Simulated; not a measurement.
# Mg4Ni4Ge4, PBE: a self-consistent calculation at fixed positions

Program: an electronic-structure code (development build), plane waves with its own PAW datasets. The cell is strained, with displaced atoms. It was generated, and needn't be a real material.

## Input

Lengths are in Å, energies in eV and positions fractional. Keys for the starting density, mixing and convergence are left out.

```yaml
crystal:
  lattice:
    - [6.598766, 0.01703, -0.048386]
    - [0.01071, 4.128441, -5.7e-05]
    - [-0.051886, -9.7e-05, 7.078613]
  atoms:
    - { symbol: Mg, position: [0.99468, 0.227332, 0.676358] }
    - { symbol: Mg, position: [0.499115, 0.744753, 0.182196] }
    - { symbol: Mg, position: [0.478895, 0.241512, 0.815622] }
    - { symbol: Mg, position: [0.009509, 0.73631, 0.304587] }
    - { symbol: Ni, position: [0.358099, 0.282066, 0.428733] }
    - { symbol: Ni, position: [0.143706, 0.806388, 0.938277] }
    - { symbol: Ni, position: [0.845011, 0.265014, 0.063313] }
    - { symbol: Ni, position: [0.668045, 0.711744, 0.539849] }
    - { symbol: Ge, position: [0.212906, 0.232538, 0.140299] }
    - { symbol: Ge, position: [0.286282, 0.748034, 0.631645] }
    - { symbol: Ge, position: [0.724602, 0.284212, 0.357119] }
    - { symbol: Ge, position: [0.801727, 0.774163, 0.878263] }
kpoints:
  mp_grid: { grid: [3, 4, 3], shift: [0.5, 0.0, 0.5] }
magnetization:
  spin_polarized: false
scf:
  occupations: { method: fermi_dirac }
  lower_state_search: "off"
hamiltonian:
  pseudopotentials: { kind: paw }
  xc: pbe
basis:
  ecutwfc: 420
```

## Result

- Free energy: -48237.4448 eV per cell, -4019.7871 eV per atom (its zero depends on the PAW datasets)
- Energy extrapolated to zero smearing: -48237.3708 eV per cell
- Valence electrons: 168
- k-points at the start of the run: 19
- Spin: not polarised

Electrons near each atom are the smooth valence density's integral over a sphere (radii in Å: Mg 1.40, Ni 1.38, Ge 1.40). The spheres may overlap, only waves up to 11 Å⁻¹ are summed, and the values aren't ionic charges.

| Atom | Electrons |
|---|---|
| Mg 1 | 8.95 |
| Mg 2 | 8.96 |
| Mg 3 | 8.92 |
| Mg 4 | 9.01 |
| Ni 5 | 17.76 |
| Ni 6 | 17.81 |
| Ni 7 | 17.81 |
| Ni 8 | 17.67 |
| Ge 9 | 13.21 |
| Ge 10 | 13.07 |
| Ge 11 | 13.30 |
| Ge 12 | 13.15 |

Long-wave Fourier components of the smooth valence density, as its integral over the cell times exp(-iG·r), in electrons:

| h k l | d, Å | Re | Im |
|---|---|---|---|
| 0 0 1 | 7.078 | 0.63 | -5.32 |
| 1 0 0 | 6.598 | 3.20 | 0.63 |
| 1 0 -1 | 4.862 | 26.0 | -3.17 |
| 1 0 1 | 4.791 | 30.5 | 1.48 |
| 0 1 0 | 4.128 | -1.86 | -0.75 |
| 0 1 1 | 3.566 | -11.4 | 6.46 |
| 0 1 -1 | 3.566 | 36.8 | -7.53 |
| 0 0 2 | 3.539 | 17.2 | 2.78 |
| 1 1 0 | 3.508 | 6.76 | -5.12 |
| 1 -1 0 | 3.492 | 7.92 | -10.0 |
| 2 0 0 | 3.299 | -25.9 | 5.63 |
| 1 1 -1 | 3.153 | 16.6 | -3.63 |
| 1 -1 -1 | 3.141 | -17.2 | -4.49 |
| 1 0 -2 | 3.138 | 6.82 | 8.36 |

This state isn't known to be the ground state.
